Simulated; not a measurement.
# Cu2Ir4S8, PBE: a self-consistent calculation at fixed positions

Program: an electronic-structure code (development build), plane waves with its own PAW datasets. The cell is strained, with displaced atoms. It was generated, and needn't be a real material.

## Input

Lengths are in Å, energies in eV and positions fractional. Keys for the starting density, mixing and convergence are left out.

```yaml
crystal:
  lattice:
    - [0.009397, 7.083954, 0.042548]
    - [7.050305, 0.009397, -0.011609]
    - [3.538329, 3.515605, -5.117625]
  atoms:
    - { symbol: Cu, position: [0.004448, 0.031402, 0.979472] }
    - { symbol: Cu, position: [0.746255, 0.224891, 0.517832] }
    - { symbol: Ir, position: [0.883432, 0.663287, 0.724594] }
    - { symbol: Ir, position: [0.385956, 0.620904, 0.281831] }
    - { symbol: Ir, position: [0.393729, 0.670228, 0.725192] }
    - { symbol: Ir, position: [0.405139, 0.168263, 0.214636] }
    - { symbol: S, position: [0.647411, 0.384986, 0.214465] }
    - { symbol: S, position: [0.159429, 0.418284, 0.680633] }
    - { symbol: S, position: [0.149364, 0.40613, 0.191186] }
    - { symbol: S, position: [0.109253, 0.839928, 0.766665] }
    - { symbol: S, position: [0.128648, 0.833373, 0.307473] }
    - { symbol: S, position: [0.612279, 0.372935, 0.783367] }
    - { symbol: S, position: [0.629073, 0.850892, 0.239998] }
    - { symbol: S, position: [0.602448, 0.833576, 0.796491] }
kpoints:
  mp_grid: { grid: [3, 3, 4], shift: [0.0, 0.0, 0.5] }
magnetization:
  spin_polarized: false
scf:
  occupations: { method: fermi_dirac }
  lower_state_search: "off"
hamiltonian:
  pseudopotentials: { kind: paw }
  xc: pbe
basis:
  ecutwfc: 420
```

## Result

- Free energy: -68209.2738 eV per cell, -4872.0910 eV per atom (its zero depends on the PAW datasets)
- Energy extrapolated to zero smearing: -68209.1599 eV per cell
- Valence electrons: 154
- k-points at the start of the run: 18
- Spin: not polarised

Electrons near each atom are the smooth valence density's integral over a sphere (radii in Å: Cu 1.40, Ir 1.40, S 1.32). The spheres may overlap, only waves up to 11 Å⁻¹ are summed, and the values aren't ionic charges.

| Atom | Electrons |
|---|---|
| Cu 1 | 18.58 |
| Cu 2 | 18.57 |
| Ir 3 | 16.31 |
| Ir 4 | 16.48 |
| Ir 5 | 16.07 |
| Ir 6 | 16.00 |
| S 7 | 5.48 |
| S 8 | 5.75 |
| S 9 | 5.32 |
| S 10 | 5.55 |
| S 11 | 5.59 |
| S 12 | 5.49 |
| S 13 | 5.57 |
| S 14 | 5.66 |

Long-wave Fourier components of the smooth valence density, as its integral over the cell times exp(-iG·r), in electrons:

| h k l | d, Å | Re | Im |
|---|---|---|---|
| 1 0 0 | 5.863 | -7.76 | -1.14 |
| 0 1 1 | 5.821 | -6.04 | -4.48 |
| 0 1 0 | 5.803 | -2.85 | 6.32 |
| 1 0 1 | 5.798 | -4.86 | 9.01 |
| 0 0 1 | 5.133 | -2.01 | 4.36 |
| 1 1 1 | 5.004 | -0.12 | -3.21 |
| 1 -1 0 | 4.990 | 1.68 | 5.26 |
| 1 -1 -1 | 3.598 | 31.1 | -3.16 |
| 1 1 0 | 3.594 | 31.9 | 5.32 |
| 1 1 2 | 3.572 | 32.3 | 10.2 |
| 1 -1 1 | 3.559 | 30.7 | -4.74 |
| 2 0 1 | 3.542 | 30.5 | -3.78 |
| 0 2 1 | 3.525 | 29.3 | -2.73 |
| 1 0 -1 | 3.096 | 26.2 | -29.8 |

This state isn't known to be the ground state.
